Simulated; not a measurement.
# HgCs2F6Cr, r2SCAN: a self-consistent calculation at fixed positions

Program: an electronic-structure code (development build), plane waves with its own PAW datasets. The cell is a known structure type with other elements put in, at an estimated volume. It was generated, and needn't be a real material.

## Input

Lengths are in Å, energies in eV and positions fractional. Keys for the starting density, mixing and convergence are left out.

```yaml
crystal:
  lattice:
    - [0.0, 4.60442543, 4.60442543]
    - [4.60442543, 0.0, 4.60442543]
    - [4.60442543, 4.60442543, 0.0]
  atoms:
    - { symbol: Hg, position: [0.5, 0.5, 0.5] }
    - { symbol: Cs, position: [0.25, 0.25, 0.25] }
    - { symbol: Cs, position: [0.75, 0.75, 0.75] }
    - { symbol: F, position: [0.782, 0.218, 0.218] }
    - { symbol: F, position: [0.218, 0.782, 0.218] }
    - { symbol: F, position: [0.218, 0.782, 0.782] }
    - { symbol: F, position: [0.782, 0.218, 0.782] }
    - { symbol: F, position: [0.218, 0.218, 0.782] }
    - { symbol: F, position: [0.782, 0.782, 0.218] }
    - { symbol: Cr, position: [0.0, 0.0, 0.0] }
kpoints:
  mp_grid: { grid: [4, 4, 4], shift: [0.0, 0.0, 0.0] }
magnetization:
  spin_polarized: false
scf:
  occupations: { method: fermi_dirac }
  lower_state_search: "off"
hamiltonian:
  pseudopotentials: { kind: paw }
  xc: r2scan
basis:
  ecutwfc: 500
```

## Result

- Free energy: -33447.2012 eV per cell, -3344.7201 eV per atom (its zero depends on the PAW datasets)
- Energy extrapolated to zero smearing: -33446.9475 eV per cell
- Valence electrons: 94
- k-points at the start of the run: 8
- Spin: not polarised

Electrons near each atom are the smooth valence density's integral over a sphere (radii in Å: Hg 1.40, Cs 1.40, F 0.96, Cr 1.40). The spheres may overlap, only waves up to 11 Å⁻¹ are summed, and the values aren't ionic charges.

| Atom | Electrons |
|---|---|
| Hg 1 | 18.41 |
| Cs 2 | 6.68 |
| Cs 3 | 6.68 |
| F 4 | 6.69 |
| F 5 | 6.69 |
| F 6 | 6.69 |
| F 7 | 6.69 |
| F 8 | 6.69 |
| F 9 | 6.69 |
| Cr 10 | 13.46 |

Long-wave Fourier components of the smooth valence density, as its integral over the cell times exp(-iG·r), in electrons:

| h k l | d, Å | Re | Im |
|---|---|---|---|
| 0 0 1 | 5.317 | 2.71 | 0.00 |
| 0 1 0 | 5.317 | 2.71 | 0.00 |
| 1 0 0 | 5.317 | 2.71 | 0.00 |
| 1 1 1 | 5.317 | 2.71 | 0.00 |
| 0 1 1 | 4.604 | 30.4 | 0.00 |
| 1 0 1 | 4.604 | 30.4 | 0.00 |
| 1 1 0 | 4.604 | 30.4 | 0.00 |
| 1 2 1 | 3.256 | 20.3 | 0.00 |
| 2 1 1 | 3.256 | 20.3 | 0.00 |
| 0 1 -1 | 3.256 | 20.3 | 0.00 |
| 1 0 -1 | 3.256 | 20.3 | 0.00 |
| 1 1 2 | 3.256 | 20.3 | 0.00 |
| 1 -1 0 | 3.256 | 20.3 | 0.00 |
| 1 1 -1 | 2.777 | -4.84 | 0.00 |

This state isn't known to be the ground state.
